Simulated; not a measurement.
# CsS, r2SCAN: a self-consistent calculation at fixed positions

Program: an electronic-structure code (development build), plane waves with its own PAW datasets. The cell is a known structure type with other elements put in, then strained and with its atoms displaced. It was generated, and needn't be a real material.

## Input

Lengths are in Å, energies in eV and positions fractional. Keys for the starting density, mixing and convergence are left out.

```yaml
crystal:
  lattice:
    - [-0.073482, 3.373172, 3.346553]
    - [3.26754, 0.019338, 3.253733]
    - [3.325362, 3.338174, -0.038484]
  atoms:
    - { symbol: Cs, position: [0.032379, 0.004566, 0.943813] }
    - { symbol: S, position: [0.520881, 0.471035, 0.52659] }
kpoints:
  mp_grid: { grid: [5, 5, 5], shift: [0.5, 0.0, 0.5] }
magnetization:
  spin_polarized: false
scf:
  occupations: { method: fermi_dirac }
  lower_state_search: "off"
hamiltonian:
  pseudopotentials: { kind: paw }
  xc: r2scan
basis:
  ecutwfc: 500
```

## Result

- Free energy: -6592.4449 eV per cell, -3296.2225 eV per atom (its zero depends on the PAW datasets)
- Energy extrapolated to zero smearing: -6592.3637 eV per cell
- Valence electrons: 15
- k-points at the start of the run: 63
- Spin: not polarised

Electrons near each atom are the smooth valence density's integral over a sphere (radii in Å: Cs 1.40, S 1.32). The spheres may overlap, only waves up to 11 Å⁻¹ are summed, and the values aren't ionic charges.

| Atom | Electrons |
|---|---|
| Cs 1 | 6.70 |
| S 2 | 5.10 |

Long-wave Fourier components of the smooth valence density, as its integral over the cell times exp(-iG·r), in electrons:

| h k l | d, Å | Re | Im |
|---|---|---|---|
| 1 0 0 | 3.926 | 0.70 | -0.42 |
| 0 0 1 | 3.872 | 0.54 | 2.16 |
| 1 1 1 | 3.812 | 0.72 | 0.95 |
| 0 1 0 | 3.782 | 0.78 | -0.78 |
| 1 0 1 | 3.346 | 6.61 | -0.39 |
| 0 1 1 | 3.331 | 6.56 | 1.19 |
| 1 1 0 | 3.317 | 6.60 | -0.66 |
| 1 0 -1 | 2.398 | 2.87 | -0.77 |
| 2 1 1 | 2.375 | 2.96 | -0.49 |
| 1 -1 0 | 2.366 | 2.88 | -0.71 |
| 1 1 2 | 2.356 | 2.70 | 0.26 |
| 0 1 -1 | 2.337 | 2.65 | -0.04 |
| 1 2 1 | 2.305 | 2.69 | 0.21 |
| 1 -1 -1 | 2.036 | -0.20 | -0.25 |

This state isn't known to be the ground state.
